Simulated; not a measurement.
# H4O4Pb4Br4, a composed functional: a self-consistent calculation at fixed positions

Program: an electronic-structure code (development build), plane waves with its own PAW datasets. The cell is disordered. It was generated, and needn't be a real material.

## Input

Lengths are in Å, energies in eV and positions fractional. Keys for the starting density, mixing and convergence are left out.

```yaml
crystal:
  lattice:
    - [6.682357, 0.827677, -0.723491]
    - [0.981144, 7.360396, -0.22257]
    - [-1.905883, -1.052697, 7.366354]
  atoms:
    - { symbol: H, position: [0.016354, 0.722315, 0.663094] }
    - { symbol: H, position: [0.867025, 0.710689, 0.363794] }
    - { symbol: H, position: [0.054245, 0.863079, 0.285509] }
    - { symbol: H, position: [0.973708, 0.878215, 0.01023] }
    - { symbol: O, position: [0.932567, 0.348639, 0.543577] }
    - { symbol: O, position: [0.692318, 0.47881, 0.727763] }
    - { symbol: O, position: [0.66851, 0.519619, 0.261272] }
    - { symbol: O, position: [0.271456, 0.921143, 0.154397] }
    - { symbol: Pb, position: [0.629662, 0.783609, 0.013971] }
    - { symbol: Pb, position: [0.18213, 0.540859, 0.095589] }
    - { symbol: Pb, position: [0.868683, 0.081328, 0.735746] }
    - { symbol: Pb, position: [0.469934, 0.807184, 0.528165] }
    - { symbol: Br, position: [0.286979, 0.432202, 0.523211] }
    - { symbol: Br, position: [0.965968, 0.221911, 0.195463] }
    - { symbol: Br, position: [0.579159, 0.178026, 0.300413] }
    - { symbol: Br, position: [0.35108, 0.175378, 0.822479] }
kpoints:
  mp_grid: { grid: [3, 3, 3], shift: [0.0, 0.0, 0.5] }
magnetization:
  spin_polarized: false
scf:
  occupations: { method: gaussian, width: 0.0633 }
  lower_state_search: "off"
hamiltonian:
  pseudopotentials: { kind: paw }
  xc:
    exchange: { pbe: { weight: 1.0, kappa: 1.156, mu: 0.176 } }
    correlation: pbesol
basis:
  ecutwfc: 420
```

## Result

- Free energy: -60800.5211 eV per cell, -3800.0326 eV per atom (its zero depends on the PAW datasets)
- Energy extrapolated to zero smearing: -60800.5070 eV per cell
- Valence electrons: 112
- k-points at the start of the run: 14
- Spin: not polarised

Electrons near each atom are the smooth valence density's integral over a sphere (radii in Å: H 0.66, O 0.95, Pb 1.40, Br 1.40). The spheres may overlap, only waves up to 11 Å⁻¹ are summed, and the values aren't ionic charges.

| Atom | Electrons |
|---|---|
| H 1 | 0.48 |
| H 2 | 0.41 |
| H 3 | 0.47 |
| H 4 | 0.48 |
| O 5 | 5.18 |
| O 6 | 5.26 |
| O 7 | 5.24 |
| O 8 | 5.28 |
| Pb 9 | 11.73 |
| Pb 10 | 11.70 |
| Pb 11 | 11.71 |
| Pb 12 | 11.70 |
| Br 13 | 5.83 |
| Br 14 | 5.80 |
| Br 15 | 5.88 |
| Br 16 | 5.98 |

Long-wave Fourier components of the smooth valence density, as its integral over the cell times exp(-iG·r), in electrons:

| h k l | d, Å | Re | Im |
|---|---|---|---|
| 0 1 0 | 7.135 | -2.26 | 2.36 |
| 0 0 1 | 7.106 | 2.06 | -2.87 |
| 1 0 0 | 6.180 | -7.99 | 5.49 |
| 1 0 -1 | 5.688 | 14.2 | -5.07 |
| 0 1 -1 | 5.356 | -4.49 | -0.42 |
| 1 1 0 | 5.217 | -0.57 | -14.0 |
| 1 1 -1 | 5.206 | -8.03 | 5.37 |
| 0 1 1 | 4.766 | 8.55 | 16.5 |
| 1 -1 0 | 4.268 | -4.58 | 21.0 |
| 1 0 1 | 4.047 | -6.21 | -0.35 |
| 1 -1 -1 | 3.946 | 11.7 | -9.30 |
| 1 0 -2 | 3.645 | -2.16 | -5.17 |
| 1 1 1 | 3.623 | -6.53 | 10.9 |
| 1 1 -2 | 3.612 | -16.3 | 0.42 |

This state isn't known to be the ground state.
